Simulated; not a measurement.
# Bi4I4S4, PBE: a self-consistent calculation at fixed positions

Program: an electronic-structure code (development build), plane waves with its own PAW datasets. The cell is a slab in vacuum. It was generated, and needn't be a real material.

## Input

Lengths are in Å, energies in eV and positions fractional. Keys for the starting density, mixing and convergence are left out.

```yaml
crystal:
  lattice:
    - [4.212519, 0.0, 0.0]
    - [-0.061855, -10.05679, 0.0]
    - [0.0, 0.0, 17.92389]
  atoms:
    - { symbol: Bi, position: [0.174191, 0.105872, 0.330439] }
    - { symbol: Bi, position: [0.702768, 0.874354, 0.202353] }
    - { symbol: Bi, position: [0.291262, 0.368004, 0.107177] }
    - { symbol: Bi, position: [0.743372, 0.602902, 0.426598] }
    - { symbol: I, position: [0.283816, 0.771883, 0.047897] }
    - { symbol: I, position: [0.757407, 0.194109, 0.048834] }
    - { symbol: I, position: [0.280978, 0.711158, 0.25931] }
    - { symbol: I, position: [0.635786, 0.307351, 0.270645] }
    - { symbol: S, position: [0.170334, 0.040389, 0.18248] }
    - { symbol: S, position: [0.755407, 0.953658, 0.339593] }
    - { symbol: S, position: [0.315994, 0.464562, 0.439245] }
    - { symbol: S, position: [0.762341, 0.513541, 0.101266] }
kpoints:
  mp_grid: { grid: [4, 2, 1], shift: [0.0, 0.0, 0.0] }
magnetization:
  spin_polarized: false
scf:
  occupations: { method: fermi_dirac }
  lower_state_search: "off"
hamiltonian:
  pseudopotentials: { kind: paw }
  xc: pbe
basis:
  ecutwfc: 420
```

## Result

- Free energy: -83244.4733 eV per cell, -6937.0394 eV per atom (its zero depends on the PAW datasets)
- Energy extrapolated to zero smearing: -83244.3677 eV per cell
- Valence electrons: 152
- k-points at the start of the run: 6
- Spin: not polarised

Electrons near each atom are the smooth valence density's integral over a sphere (radii in Å: Bi 1.40, I 1.40, S 1.32). The spheres may overlap, only waves up to 11 Å⁻¹ are summed, and the values aren't ionic charges.

| Atom | Electrons |
|---|---|
| Bi 1 | 12.81 |
| Bi 2 | 12.81 |
| Bi 3 | 12.76 |
| Bi 4 | 12.81 |
| I 5 | 14.99 |
| I 6 | 15.13 |
| I 7 | 15.21 |
| I 8 | 15.12 |
| S 9 | 5.25 |
| S 10 | 5.47 |
| S 11 | 5.32 |
| S 12 | 5.26 |

Long-wave Fourier components of the smooth valence density, as its integral over the cell times exp(-iG·r), in electrons:

| h k l | d, Å | Re | Im |
|---|---|---|---|
| 0 0 1 | 17.924 | 23.0 | -102 |
| 0 1 0 | 10.057 | -1.86 | 0.28 |
| 0 0 2 | 8.962 | -12.7 | -11.4 |
| 0 1 1 | 8.771 | 8.39 | -11.1 |
| 0 1 -1 | 8.771 | 8.43 | -1.34 |
| 0 1 2 | 6.691 | -19.0 | -1.35 |
| 0 1 -2 | 6.691 | -14.2 | -1.18 |
| 0 0 3 | 5.975 | 17.7 | -18.2 |
| 0 1 3 | 5.136 | 6.70 | 7.34 |
| 0 1 -3 | 5.136 | 19.3 | -27.9 |
| 0 2 0 | 5.028 | -25.5 | -0.30 |
| 0 2 1 | 4.841 | -21.2 | 32.2 |
| 0 2 -1 | 4.841 | -30.6 | 1.21 |
| 0 0 4 | 4.481 | 13.4 | -25.5 |

This state isn't known to be the ground state.
